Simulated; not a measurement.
# La3Sn7, r2SCAN: a self-consistent calculation at fixed positions

Program: an electronic-structure code (development build), plane waves with its own PAW datasets. The cell is strained, with displaced atoms. It was generated, and needn't be a real material.

## Input

Lengths are in Å, energies in eV and positions fractional. Keys for the starting density, mixing and convergence are left out.

```yaml
crystal:
  lattice:
    - [4.719084, 0.033548, 0.020675]
    - [2.263872, -13.264159, -0.105554]
    - [-0.021075, -0.041427, -4.758348]
  atoms:
    - { symbol: La, position: [0.989742, 0.98972, 0.989238] }
    - { symbol: La, position: [0.210711, 0.640324, 0.02136] }
    - { symbol: La, position: [0.753211, 0.365348, 0.012586] }
    - { symbol: Sn, position: [0.567254, 0.993016, 0.518916] }
    - { symbol: Sn, position: [0.432343, 0.187781, 0.065614] }
    - { symbol: Sn, position: [0.62455, 0.82205, 0.983951] }
    - { symbol: Sn, position: [0.14196, 0.795994, 0.508473] }
    - { symbol: Sn, position: [0.919753, 0.191142, 0.518151] }
    - { symbol: Sn, position: [0.243066, 0.422814, 0.394984] }
    - { symbol: Sn, position: [0.707041, 0.589216, 0.474139] }
kpoints:
  mp_grid: { grid: [4, 2, 4], shift: [0.5, 0.5, 0.0] }
magnetization:
  spin_polarized: false
scf:
  occupations: { method: fermi_dirac }
  lower_state_search: "off"
hamiltonian:
  pseudopotentials: { kind: paw }
  xc: r2scan
basis:
  ecutwfc: 500
```

## Result

- Free energy: -61069.4880 eV per cell, -6106.9488 eV per atom (its zero depends on the PAW datasets)
- Energy extrapolated to zero smearing: -61069.3886 eV per cell
- Valence electrons: 131
- k-points at the start of the run: 16
- Spin: not polarised

Electrons near each atom are the smooth valence density's integral over a sphere (radii in Å: La 1.40, Sn 1.40). The spheres may overlap, only waves up to 11 Å⁻¹ are summed, and the values aren't ionic charges.

| Atom | Electrons |
|---|---|
| La 1 | 8.26 |
| La 2 | 8.23 |
| La 3 | 8.23 |
| Sn 4 | 12.24 |
| Sn 5 | 12.21 |
| Sn 6 | 12.25 |
| Sn 7 | 12.23 |
| Sn 8 | 12.18 |
| Sn 9 | 12.27 |
| Sn 10 | 12.21 |

Long-wave Fourier components of the smooth valence density, as the integral over the cell of the density times exp(-iG·r), in electrons:

| h k l | d, Å | Re | Im |
|---|---|---|---|
| 0 1 0 | 13.278 | 6.78 | 2.40 |
| 0 2 0 | 6.639 | -5.29 | 0.80 |
| 0 0 1 | 4.758 | -10.4 | -9.71 |
| 1 0 0 | 4.657 | -4.96 | 4.70 |
| 1 1 0 | 4.635 | -2.58 | 5.84 |
| 0 1 1 | 4.504 | -0.82 | 8.06 |
| 0 1 -1 | 4.454 | 11.6 | -10.7 |
| 0 3 0 | 4.426 | -9.51 | 1.81 |
| 1 -1 0 | 4.189 | -4.77 | 6.82 |
| 1 2 0 | 4.140 | -1.25 | 4.89 |
| 0 2 1 | 3.899 | -11.5 | 3.45 |
| 0 2 -1 | 3.836 | -11.6 | 6.28 |
| 1 -2 0 | 3.553 | -9.99 | 4.69 |
| 1 3 0 | 3.503 | -17.6 | 0.12 |

This state isn't known to be the ground state.
